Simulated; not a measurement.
# Fe4C4O12, PBE +U: a self-consistent calculation at fixed positions

Program: an electronic-structure code (development build), plane waves with its own PAW datasets. The cell matches entry 9015056 of the Crystallography Open Database, at 1.032 times its volume per atom.

## Input

Lengths are in Å, energies in eV and positions fractional. Keys for the starting density, mixing and convergence are left out.

```yaml
crystal:
  lattice:
    - [2.20061036, -1.27052277, 8.44872681]
    - [-2.20061036, 1.27052277, 4.2243634]
    - [2.20061036, 3.81156831, 0.0]
  atoms:
    - { symbol: Fe, position: [0.0, 0.0, 0.0] }
    - { symbol: Fe, position: [0.5, 0.0, 0.5] }
    - { symbol: Fe, position: [0.0, 0.5, 0.5] }
    - { symbol: Fe, position: [0.5, 0.5, 0.0] }
    - { symbol: C, position: [0.25, 0.25, 0.0] }
    - { symbol: C, position: [0.75, 0.25, 0.5] }
    - { symbol: C, position: [0.25, 0.75, 0.5] }
    - { symbol: C, position: [0.75, 0.75, 0.0] }
    - { symbol: O, position: [0.3949, 0.9602, 0.1449] }
    - { symbol: O, position: [0.8949, 0.9602, 0.6449] }
    - { symbol: O, position: [0.1051, 0.5398, 0.1449] }
    - { symbol: O, position: [0.6051, 0.5398, 0.6449] }
    - { symbol: O, position: [0.25, 0.25, 0.7102] }
    - { symbol: O, position: [0.75, 0.25, 0.2102] }
    - { symbol: O, position: [0.1051, 0.0398, 0.3551] }
    - { symbol: O, position: [0.6051, 0.0398, 0.8551] }
    - { symbol: O, position: [0.3949, 0.4602, 0.3551] }
    - { symbol: O, position: [0.8949, 0.4602, 0.8551] }
    - { symbol: O, position: [0.25, 0.75, 0.7898] }
    - { symbol: O, position: [0.75, 0.75, 0.2898] }
kpoints:
  mp_grid: { grid: [3, 5, 4], shift: [0.0, 0.5, 0.5] }
magnetization:
  spin_polarized: true
scf:
  occupations: { method: fermi_dirac, width: 0.0562 }
hamiltonian:
  pseudopotentials: { kind: paw }
  xc: pbe
  hubbard:
    projectors: all-electron-ortho-atomic
    sites: [{ species: Fe, l: d, u: 5.89, j: 0.66 }]
basis:
  ecutwfc: 420
```

## Result

- Free energy: -25714.9837 eV per cell, -1285.7492 eV per atom (its zero depends on the PAW datasets)
- Energy extrapolated to zero smearing: -25714.9837 eV per cell
- Valence electrons: 152
- k-points at the start of the run: 30 (the crystal's symmetry wasn't imposed)
- Spin: collinear, with every site's spin moment under 0.01 μB

Electrons near each atom are the smooth valence density's integral over a sphere (radii in Å: Fe 1.40, C 1.06, O 0.95). The spheres may overlap, only waves up to 11 Å⁻¹ are summed, and the values aren't ionic charges.

| Atom | Electrons |
|---|---|
| Fe 1 | 17.23 |
| Fe 2 | 17.23 |
| Fe 3 | 17.23 |
| Fe 4 | 17.23 |
| C 5 | 6.12 |
| C 6 | 6.12 |
| C 7 | 6.12 |
| C 8 | 6.12 |
| O 9 | 6.13 |
| O 10 | 6.13 |
| O 11 | 6.13 |
| O 12 | 6.13 |
| O 13 | 6.13 |
| O 14 | 6.13 |
| O 15 | 6.13 |
| O 16 | 6.13 |
| O 17 | 6.13 |
| O 18 | 6.13 |
| O 19 | 6.13 |
| O 20 | 6.13 |

Long-wave Fourier components of the smooth valence density, as its integral over the cell times exp(-iG·r), in electrons:

| h k l | d, Å | Re | Im |
|---|---|---|---|
| 2 0 0 | 3.266 | 29.5 | 0.00 |
| 1 1 -1 | 3.266 | 29.5 | 0.00 |
| 1 1 1 | 3.266 | 29.5 | 0.00 |
| 3 1 1 | 2.437 | 53.9 | 0.00 |
| 2 2 0 | 2.437 | 53.9 | 0.00 |
| 3 1 -1 | 2.437 | 53.9 | 0.00 |
| 1 -1 1 | 2.201 | 23.3 | 0.00 |
| 0 0 2 | 2.201 | 23.3 | 0.00 |
| 1 -1 -1 | 2.201 | 23.3 | 0.00 |
| 4 2 0 | 2.112 | -8.68 | 0.00 |
| 3 2 -1 | 2.111 | 0.07 | 0.00 |
| 3 2 1 | 2.111 | -0.07 | 0.00 |
| 3 0 1 | 1.952 | -28.6 | 0.00 |
| 1 2 -1 | 1.952 | 28.6 | 0.00 |

This state isn't known to be the ground state.
